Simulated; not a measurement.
# Mo2Au2N2, a composed functional: a self-consistent calculation at fixed positions

Program: an electronic-structure code (development build), plane waves with its own PAW datasets. The cell is a known structure type with other elements put in, at an estimated volume. It was generated, and needn't be a real material.

## Input

Lengths are in Å, energies in eV and positions fractional. Keys for the starting density, mixing and convergence are left out.

```yaml
crystal:
  lattice:
    - [3.175718, 0.0, 0.0]
    - [0.0, 3.175718, 0.0]
    - [0.0, 0.0, 8.039793]
  atoms:
    - { symbol: Mo, position: [0.0, 0.5, 0.9] }
    - { symbol: Mo, position: [0.5, 0.0, 0.1] }
    - { symbol: Au, position: [0.0, 0.5, 0.335] }
    - { symbol: Au, position: [0.5, 0.0, 0.665] }
    - { symbol: "N", position: [0.0, 0.5, 0.617] }
    - { symbol: "N", position: [0.5, 0.0, 0.383] }
kpoints:
  mp_grid: { grid: [6, 6, 3], shift: [0.5, 0.5, 0.5] }
magnetization:
  spin_polarized: false
scf:
  occupations: { method: cold, width: 0.0373 }
  lower_state_search: "off"
hamiltonian:
  pseudopotentials: { kind: paw }
  xc: { exchange: { pbe: 0.77, rpbe: 0.23 }, correlation: pbe }
basis:
  ecutwfc: 420
```

## Result

- Free energy: -36982.6951 eV per cell, -6163.7825 eV per atom (its zero depends on the PAW datasets)
- Energy extrapolated to zero smearing: -36982.6949 eV per cell
- Valence electrons: 76
- k-points at the start of the run: 12
- Spin: not polarised

Electrons near each atom are the smooth valence density's integral over a sphere (radii in Å: Mo 1.40, Au 1.40, N 1.02). The spheres may overlap, only waves up to 11 Å⁻¹ are summed, and the values aren't ionic charges.

| Atom | Electrons |
|---|---|
| Mo 1 | 12.62 |
| Mo 2 | 12.62 |
| Au 3 | 17.99 |
| Au 4 | 17.99 |
| N 5 | 4.70 |
| N 6 | 4.70 |

Long-wave Fourier components of the smooth valence density, as its integral over the cell times exp(-iG·r), in electrons:

| h k l | d, Å | Re | Im |
|---|---|---|---|
| 0 0 1 | 8.040 | -4.28 | 0.00 |
| 0 0 2 | 4.020 | -6.78 | 0.00 |
| 0 1 1 | 2.954 | 0.00 | 6.63 |
| 0 1 -1 | 2.954 | 0.00 | -6.63 |
| 1 0 1 | 2.954 | 0.00 | -6.63 |
| 1 0 -1 | 2.954 | 0.00 | 6.63 |
| 0 0 3 | 2.680 | 20.4 | 0.00 |
| 0 1 2 | 2.492 | 0.00 | -23.0 |
| 0 1 -2 | 2.492 | 0.00 | 23.0 |
| 1 0 2 | 2.492 | 0.00 | 23.0 |
| 1 0 -2 | 2.492 | 0.00 | -23.0 |
| 1 1 0 | 2.246 | -32.3 | 0.00 |
| 1 -1 0 | 2.246 | -32.3 | 0.00 |
| 1 1 1 | 2.163 | 3.50 | 0.00 |

This state isn't known to be the ground state.
